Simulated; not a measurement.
# Au2SrPtSi, PBE: a self-consistent calculation at fixed positions

Program: an electronic-structure code (development build), plane waves with its own PAW datasets. The cell is a crystal's, with a point defect. It was generated, and needn't be a real material.

## Input

Lengths are in Å, energies in eV and positions fractional. Keys for the starting density, mixing and convergence are left out.

```yaml
crystal:
  lattice:
    - [-0.028312, 4.512936, -0.059361]
    - [4.399317, -0.028312, 0.010601]
    - [2.173204, 2.311181, -5.113042]
  atoms:
    - { symbol: Au, position: [0.70075, 0.148257, 0.570931] }
    - { symbol: Au, position: [0.303945, 0.809692, 0.514819] }
    - { symbol: Sr, position: [0.966266, 0.927536, 0.050977] }
    - { symbol: Pt, position: [0.37243, 0.375623, 0.317106] }
    - { symbol: Si, position: [0.676991, 0.642655, 0.743571] }
kpoints:
  mp_grid: { grid: [5, 5, 4], shift: [0.5, 0.0, 0.0] }
magnetization:
  spin_polarized: false
scf:
  occupations: { method: fermi_dirac }
  lower_state_search: "off"
hamiltonian:
  pseudopotentials: { kind: paw }
  xc: pbe
basis:
  ecutwfc: 420
```

## Result

- Free energy: -43000.8409 eV per cell, -8600.1682 eV per atom (its zero depends on the PAW datasets)
- Energy extrapolated to zero smearing: -43000.8005 eV per cell
- Valence electrons: 70
- k-points at the start of the run: 51
- Spin: not polarised

Electrons near each atom are the smooth valence density's integral over a sphere (radii in Å: Au 1.40, Sr 1.40, Pt 1.40, Si 1.40). The spheres may overlap, only waves up to 11 Å⁻¹ are summed, and the values aren't ionic charges.

| Atom | Electrons |
|---|---|
| Au 1 | 18.37 |
| Au 2 | 18.38 |
| Sr 3 | 8.08 |
| Pt 4 | 17.32 |
| Si 5 | 3.93 |

Long-wave Fourier components of the smooth valence density, as its integral over the cell times exp(-iG·r), in electrons:

| h k l | d, Å | Re | Im |
|---|---|---|---|
| 0 0 1 | 5.087 | -29.4 | -5.10 |
| 1 0 1 | 4.165 | 3.47 | 9.93 |
| 1 0 0 | 4.084 | -13.5 | -6.50 |
| 0 1 0 | 4.045 | 8.57 | -3.38 |
| 0 1 1 | 4.031 | -9.34 | 13.5 |
| 1 -1 0 | 3.170 | -6.40 | 2.36 |
| 1 1 1 | 3.130 | -2.97 | -0.47 |
| 1 0 2 | 2.746 | 14.6 | -3.15 |
| 1 -1 1 | 2.717 | 17.8 | -18.6 |
| 0 1 -1 | 2.692 | 0.27 | -5.58 |
| 1 1 2 | 2.684 | 14.0 | -13.4 |
| 0 1 2 | 2.680 | 17.0 | -3.07 |
| 1 0 -1 | 2.677 | 22.8 | 1.52 |
| 1 -1 -1 | 2.664 | 20.3 | 10.8 |

This state isn't known to be the ground state.
